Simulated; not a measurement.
# Ti10Rh2Sb4, r2SCAN: a self-consistent calculation at fixed positions

Program: an electronic-structure code (development build), plane waves with its own PAW datasets. The cell is disordered. It was generated, and needn't be a real material.

## Input

Lengths are in Å, energies in eV and positions fractional. Keys for the starting density, mixing and convergence are left out.

```yaml
crystal:
  lattice:
    - [6.78665, -0.098809, 0.511188]
    - [1.159679, 6.437197, -0.312421]
    - [1.467679, 1.097303, 6.94643]
  atoms:
    - { symbol: Ti, position: [0.576888, 0.615042, 0.884602] }
    - { symbol: Ti, position: [0.255651, 0.748588, 0.313793] }
    - { symbol: Ti, position: [0.992575, 0.915092, 0.083854] }
    - { symbol: Ti, position: [0.200809, 0.965162, 0.69746] }
    - { symbol: Ti, position: [0.737048, 0.331201, 0.148538] }
    - { symbol: Ti, position: [0.329277, 0.46158, 0.612787] }
    - { symbol: Ti, position: [0.005627, 0.101479, 0.402814] }
    - { symbol: Ti, position: [0.312493, 0.351304, 0.221089] }
    - { symbol: Ti, position: [0.863843, 0.506129, 0.418562] }
    - { symbol: Ti, position: [0.951909, 0.332688, 0.767959] }
    - { symbol: Rh, position: [0.341878, 0.079141, 0.973617] }
    - { symbol: Rh, position: [0.542757, 0.779109, 0.496754] }
    - { symbol: Sb, position: [0.611606, 0.864632, 0.132478] }
    - { symbol: Sb, position: [0.936193, 0.731374, 0.660881] }
    - { symbol: Sb, position: [0.5991, 0.146234, 0.495663] }
    - { symbol: Sb, position: [0.71877, 0.045406, 0.798377] }
kpoints:
  mp_grid: { grid: [3, 3, 3], shift: [0.0, 0.0, 0.5] }
magnetization:
  spin_polarized: false
scf:
  occupations: { method: cold, width: 0.2508 }
  lower_state_search: "off"
hamiltonian:
  pseudopotentials: { kind: paw }
  xc: r2scan
basis:
  ecutwfc: 500
```

## Result

- Free energy: -63862.9715 eV per cell, -3991.4357 eV per atom (its zero depends on the PAW datasets)
- Energy extrapolated to zero smearing: -63862.9689 eV per cell
- Valence electrons: 214
- k-points at the start of the run: 14
- Spin: not polarised

Electrons near each atom are the smooth valence density's integral over a sphere (radii in Å: Ti 1.40, Rh 1.40, Sb 1.40). The spheres may overlap, only waves up to 11 Å⁻¹ are summed, and the values aren't ionic charges.

| Atom | Electrons |
|---|---|
| Ti 1 | 10.84 |
| Ti 2 | 11.04 |
| Ti 3 | 10.90 |
| Ti 4 | 10.99 |
| Ti 5 | 10.90 |
| Ti 6 | 10.85 |
| Ti 7 | 11.09 |
| Ti 8 | 10.75 |
| Ti 9 | 10.94 |
| Ti 10 | 11.10 |
| Rh 11 | 16.43 |
| Rh 12 | 16.62 |
| Sb 13 | 13.71 |
| Sb 14 | 13.69 |
| Sb 15 | 13.65 |
| Sb 16 | 13.77 |

Long-wave Fourier components of the smooth valence density, as its integral over the cell times exp(-iG·r), in electrons:

| h k l | d, Å | Re | Im |
|---|---|---|---|
| 0 0 1 | 6.873 | -14.8 | 4.98 |
| 1 0 0 | 6.494 | -12.4 | 12.2 |
| 0 1 0 | 6.432 | 26.1 | 6.33 |
| 1 0 1 | 5.477 | -11.6 | 7.05 |
| 0 1 1 | 4.955 | 14.0 | -4.47 |
| 1 1 0 | 4.889 | -4.27 | -8.54 |
| 1 1 1 | 4.620 | -6.55 | -13.2 |
| 0 1 -1 | 4.474 | 16.5 | -13.1 |
| 1 -1 0 | 4.306 | -1.86 | 4.56 |
| 1 0 -1 | 4.210 | -0.66 | -7.84 |
| 1 -1 1 | 3.830 | 14.6 | -8.86 |
| 1 1 -1 | 3.554 | -1.72 | 0.93 |
| 1 -1 -1 | 3.491 | 8.54 | -12.4 |
| 0 0 2 | 3.437 | 3.30 | -8.57 |

This state isn't known to be the ground state.
